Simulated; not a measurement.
# Br2Sr3O5Co2, r2SCAN: a self-consistent calculation at fixed positions

Program: an electronic-structure code (development build), plane waves with its own PAW datasets. The cell is a known structure type with other elements put in, then strained and with its atoms displaced. It was generated, and needn't be a real material.

## Input

Lengths are in Å, energies in eV and positions fractional. Keys for the starting density, mixing and convergence are left out.

```yaml
crystal:
  lattice:
    - [-0.0157, 3.926643, 1.8e-05]
    - [4.031757, -0.0157, 0.018085]
    - [1.952537, 1.955415, -12.179184]
  atoms:
    - { symbol: Br, position: [0.294911, 0.250497, 0.435238] }
    - { symbol: Br, position: [0.681568, 0.745336, 0.602499] }
    - { symbol: Sr, position: [0.137533, 0.137728, 0.696608] }
    - { symbol: Sr, position: [0.867393, 0.843293, 0.319853] }
    - { symbol: Sr, position: [0.038822, 0.000375, 0.97138] }
    - { symbol: O, position: [0.452961, 0.486294, 0.004845] }
    - { symbol: O, position: [0.056644, 0.601815, 0.818824] }
    - { symbol: O, position: [0.575749, 0.09522, 0.813209] }
    - { symbol: O, position: [0.963355, 0.489122, 0.186746] }
    - { symbol: O, position: [0.45828, 0.926474, 0.162636] }
    - { symbol: Co, position: [0.44921, 0.40351, 0.174255] }
    - { symbol: Co, position: [0.584336, 0.585737, 0.827417] }
kpoints:
  mp_grid: { grid: [5, 5, 2], shift: [0.0, 0.0, 0.0] }
magnetization:
  spin_polarized: false
scf:
  occupations: { method: fermi_dirac, width: 0.0144 }
  lower_state_search: "off"
hamiltonian:
  pseudopotentials: { kind: paw }
  xc: r2scan
basis:
  ecutwfc: 500
```

## Result

- Free energy: -29365.9542 eV per cell, -2447.1629 eV per atom (its zero depends on the PAW datasets)
- Energy extrapolated to zero smearing: -29365.9512 eV per cell
- Valence electrons: 108
- k-points at the start of the run: 26
- Spin: not polarised

Electrons near each atom are the smooth valence density's integral over a sphere (radii in Å: Br 1.40, Sr 1.40, O 0.95, Co 1.39). The spheres may overlap, only waves up to 11 Å⁻¹ are summed, and the values aren't ionic charges.

| Atom | Electrons |
|---|---|
| Br 1 | 6.20 |
| Br 2 | 6.24 |
| Sr 3 | 8.23 |
| Sr 4 | 8.08 |
| Sr 5 | 7.99 |
| O 6 | 5.54 |
| O 7 | 5.74 |
| O 8 | 5.71 |
| O 9 | 5.62 |
| O 10 | 5.59 |
| Co 11 | 16.69 |
| Co 12 | 16.87 |

Long-wave Fourier components of the smooth valence density, as its integral over the cell times exp(-iG·r), in electrons:

| h k l | d, Å | Re | Im |
|---|---|---|---|
| 0 0 1 | 12.188 | 22.3 | 3.49 |
| 0 0 2 | 6.094 | -24.7 | 1.66 |
| 0 0 3 | 4.063 | -25.9 | -0.47 |
| 0 1 0 | 3.983 | -15.5 | 1.27 |
| 0 1 1 | 3.972 | -19.3 | 2.86 |
| 1 0 0 | 3.877 | -18.7 | -0.26 |
| 1 0 1 | 3.877 | -17.6 | 0.07 |
| 0 1 -1 | 3.624 | -5.03 | -1.92 |
| 0 1 2 | 3.599 | -0.83 | -0.41 |
| 1 0 -1 | 3.535 | -5.77 | -2.84 |
| 1 0 2 | 3.535 | -2.54 | -0.04 |
| 0 1 -2 | 3.121 | 18.9 | -2.62 |
| 0 1 3 | 3.093 | 18.9 | 0.25 |
| 1 0 -2 | 3.058 | 15.4 | -9.87 |

This state isn't known to be the ground state.
